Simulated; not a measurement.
# O3Sn2Nb2, PBE: a self-consistent calculation at fixed positions

Program: an electronic-structure code (development build), plane waves with its own PAW datasets. The cell is a known structure type with other elements put in, then strained and with its atoms displaced. It was generated, and needn't be a real material.

## Input

Lengths are in Å, energies in eV and positions fractional. Keys for the starting density, mixing and convergence are left out.

```yaml
crystal:
  lattice:
    - [2.544889, 1.554337, 4.279917]
    - [-2.615348, 1.532334, 4.332167]
    - [-0.054285, -3.158829, 4.332217]
  atoms:
    - { symbol: O, position: [0.028638, 0.951745, 0.518055] }
    - { symbol: O, position: [0.447633, 0.039221, 0.025262] }
    - { symbol: O, position: [0.020744, 0.492002, 0.999418] }
    - { symbol: Sn, position: [0.25662, 0.20544, 0.287736] }
    - { symbol: Sn, position: [0.714701, 0.785687, 0.779208] }
    - { symbol: Nb, position: [0.009088, 0.007042, 0.004984], spin: 1, spin_axis: [-0.01012, -0.58913, 0.80797] }
    - { symbol: Nb, position: [0.513867, 0.452058, 0.505871], spin: -1, spin_axis: [-0.01012, -0.58913, 0.80797] }
kpoints:
  mp_grid: { grid: [4, 4, 4], shift: [0.5, 0.5, 0.0] }
magnetization:
  noncollinear: true
  spin_orbit: false
scf:
  occupations: { method: cold, width: 0.1428 }
hamiltonian:
  pseudopotentials: { kind: paw }
  xc: pbe
basis:
  ecutwfc: 420
```

## Result

- Free energy: -22843.5950 eV per cell, -3263.3707 eV per atom (its zero depends on the PAW datasets)
- Energy extrapolated to zero smearing: -22843.5940 eV per cell
- Valence electrons: 72
- k-points at the start of the run: 32
- Spin: spinor wavefunctions
- Total spin moment of the cell: about (0.0, -0.4, 0.6) μB

Electrons near each atom are the smooth valence density's integral over a sphere (radii in Å: O 0.95, Sn 1.40, Nb 1.40). The spheres may overlap, only waves up to 11 Å⁻¹ are summed, and the values aren't ionic charges. The spin moments are the program's own, under a smooth weight round each atom that overlaps its neighbours', so an atom can show some of a neighbour's spin and they needn't add up to the total.

| Atom | Electrons | Spin moment (x, y, z), μB |
|---|---|---|
| O 1 | 5.92 | 0.00, -0.01, 0.01 |
| O 2 | 6.11 | 0.00, -0.02, 0.03 |
| O 3 | 5.80 | 0.00, -0.02, 0.02 |
| Sn 4 | 13.94 | 0.00, -0.01, 0.01 |
| Sn 5 | 13.20 | 0.00, -0.01, 0.01 |
| Nb 6 | 11.11 | -0.01, -0.87, 1.20 |
| Nb 7 | 11.12 | 0.01, 0.66, -0.90 |

Long-wave Fourier components of the smooth valence density, as its integral over the cell times exp(-iG·r), in electrons:

| h k l | d, Å | Re | Im |
|---|---|---|---|
| 0 0 1 | 4.435 | 4.53 | -0.04 |
| 1 1 1 | 4.314 | -17.0 | -2.00 |
| 0 1 0 | 4.273 | 10.2 | -3.04 |
| 1 0 0 | 4.253 | 2.51 | -3.24 |
| 1 1 0 | 3.784 | -7.43 | -0.72 |
| 0 1 1 | 3.756 | -7.26 | 1.87 |
| 1 0 1 | 3.678 | -6.87 | 0.45 |
| 1 0 -1 | 2.689 | 22.2 | 1.64 |
| 1 1 2 | 2.679 | 21.5 | -3.69 |
| 0 1 -1 | 2.669 | 21.4 | 3.03 |
| 1 2 1 | 2.643 | 20.7 | 0.62 |
| 2 1 1 | 2.607 | 21.5 | 2.03 |
| 1 -1 0 | 2.580 | 20.2 | -4.74 |
| 1 1 -1 | 2.309 | -8.84 | -2.42 |

This state isn't known to be the ground state.
